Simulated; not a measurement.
# K2Sb2Mn2, a composed functional: a self-consistent calculation at fixed positions

Program: an electronic-structure code (development build), plane waves with its own PAW datasets. The cell matches entry 1521901 of the Crystallography Open Database, at 1.009 times its volume per atom.

## Input

Lengths are in Å, energies in eV and positions fractional. Keys for the starting density, mixing and convergence are left out.

```yaml
crystal:
  lattice:
    - [4.642873, 0.0, 0.0]
    - [0.0, 4.642873, 0.0]
    - [0.0, 0.0, 8.145338]
  atoms:
    - { symbol: K, position: [0.0, 0.5, 0.656] }
    - { symbol: K, position: [0.5, 0.0, 0.344] }
    - { symbol: Sb, position: [0.0, 0.5, 0.196] }
    - { symbol: Sb, position: [0.5, 0.0, 0.804] }
    - { symbol: Mn, position: [0.0, 0.0, 0.0] }
    - { symbol: Mn, position: [0.5, 0.5, 0.0] }
kpoints:
  mp_grid: { grid: [4, 4, 3], shift: [0.5, 0.5, 0.5] }
magnetization:
  spin_polarized: false
scf:
  occupations: { method: fermi_dirac, width: 0.0168 }
  lower_state_search: "off"
hamiltonian:
  pseudopotentials: { kind: paw }
  xc: { exchange: slater, correlation: lda }
basis:
  ecutwfc: 420
```

## Result

- Free energy: -23343.9853 eV per cell, -3890.6642 eV per atom (its zero depends on the PAW datasets)
- Energy extrapolated to zero smearing: -23343.9794 eV per cell
- Valence electrons: 78
- k-points at the start of the run: 6
- Spin: not polarised

Electrons near each atom are the smooth valence density's integral over a sphere (radii in Å: K 1.40, Sb 1.40, Mn 1.40). The spheres may overlap, only waves up to 11 Å⁻¹ are summed, and the values aren't ionic charges.

| Atom | Electrons |
|---|---|
| K 1 | 7.85 |
| K 2 | 7.85 |
| Sb 3 | 13.15 |
| Sb 4 | 13.15 |
| Mn 5 | 14.11 |
| Mn 6 | 14.11 |

Long-wave Fourier components of the smooth valence density, as its integral over the cell times exp(-iG·r), in electrons:

| h k l | d, Å | Re | Im |
|---|---|---|---|
| 0 0 1 | 8.145 | 28.7 | 0.00 |
| 0 0 2 | 4.073 | 2.06 | 0.00 |
| 0 1 1 | 4.034 | 0.00 | 10.3 |
| 0 1 -1 | 4.034 | 0.00 | -10.3 |
| 1 0 1 | 4.034 | 0.00 | -10.3 |
| 1 0 -1 | 4.034 | 0.00 | 10.3 |
| 1 1 0 | 3.283 | -8.13 | 0.00 |
| 1 -1 0 | 3.283 | -8.13 | 0.00 |
| 0 1 2 | 3.062 | 0.00 | 20.7 |
| 0 1 -2 | 3.062 | 0.00 | -20.7 |
| 1 0 2 | 3.062 | 0.00 | -20.7 |
| 1 0 -2 | 3.062 | 0.00 | 20.7 |
| 1 1 1 | 3.045 | 20.7 | 0.00 |
| 1 1 -1 | 3.045 | 20.7 | 0.00 |

This state isn't known to be the ground state.
